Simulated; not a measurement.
# O8P2In2, r2SCAN: a self-consistent calculation at fixed positions

Program: an electronic-structure code (development build), plane waves with its own PAW datasets. The cell matches entry 2310636 of the Crystallography Open Database, at 1.001 times its volume per atom.

## Input

Lengths are in Å, energies in eV and positions fractional. Keys for the starting density, mixing and convergence are left out.

```yaml
crystal:
  lattice:
    - [2.65521, 3.927289, 0.0]
    - [2.65521, -3.927289, 0.0]
    - [0.0, 0.0, -6.770084]
  atoms:
    - { symbol: O, position: [0.715, 0.765, 0.75] }
    - { symbol: O, position: [0.285, 0.235, 0.25] }
    - { symbol: O, position: [0.765, 0.715, 0.25] }
    - { symbol: O, position: [0.235, 0.285, 0.75] }
    - { symbol: P, position: [0.36, 0.64, 0.75] }
    - { symbol: P, position: [0.64, 0.36, 0.25] }
    - { symbol: In, position: [0.0, 0.0, 0.0] }
    - { symbol: In, position: [0.0, 0.0, 0.5] }
    - { symbol: O, position: [0.246, 0.754, 0.938] }
    - { symbol: O, position: [0.754, 0.246, 0.438] }
    - { symbol: O, position: [0.754, 0.246, 0.062] }
    - { symbol: O, position: [0.246, 0.754, 0.562] }
kpoints:
  mp_grid: { grid: [4, 4, 3], shift: [0.0, 0.0, 0.0] }
magnetization:
  spin_polarized: false
scf:
  occupations: { method: fermi_dirac }
  lower_state_search: "off"
hamiltonian:
  pseudopotentials: { kind: paw }
  xc: r2scan
basis:
  ecutwfc: 500
```

## Result

- Free energy: -17296.2628 eV per cell, -1441.3552 eV per atom (its zero depends on the PAW datasets)
- Energy extrapolated to zero smearing: -17296.2628 eV per cell
- Valence electrons: 84
- k-points at the start of the run: 14
- Spin: not polarised

Electrons near each atom are the smooth valence density's integral over a sphere (radii in Å: O 0.95, P 1.39, In 1.40). The spheres may overlap, only waves up to 11 Å⁻¹ are summed, and the values aren't ionic charges.

| Atom | Electrons |
|---|---|
| O 1 | 5.94 |
| O 2 | 5.94 |
| O 3 | 5.94 |
| O 4 | 5.94 |
| P 5 | 9.32 |
| P 6 | 9.32 |
| In 7 | 11.77 |
| In 8 | 11.77 |
| O 9 | 5.96 |
| O 10 | 5.96 |
| O 11 | 5.96 |
| O 12 | 5.96 |

Long-wave Fourier components of the smooth valence density, as its integral over the cell times exp(-iG·r), in electrons:

| h k l | d, Å | Re | Im |
|---|---|---|---|
| 0 1 0 | 4.399 | 14.9 | 0.00 |
| 1 0 0 | 4.399 | 14.9 | 0.00 |
| 1 -1 0 | 3.927 | 15.7 | 0.00 |
| 0 1 1 | 3.689 | -11.1 | 0.00 |
| 0 1 -1 | 3.689 | 11.1 | 0.00 |
| 1 0 1 | 3.689 | 11.1 | 0.00 |
| 1 0 -1 | 3.689 | -11.1 | 0.00 |
| 1 -1 1 | 3.397 | -9.16 | 0.00 |
| 1 -1 -1 | 3.397 | 9.16 | 0.00 |
| 0 0 2 | 3.385 | 7.07 | 0.00 |
| 0 1 2 | 2.683 | 16.4 | 0.00 |
| 0 1 -2 | 2.683 | 16.4 | 0.00 |
| 1 0 2 | 2.683 | 16.4 | 0.00 |
| 1 0 -2 | 2.683 | 16.4 | 0.00 |

This state isn't known to be the ground state.
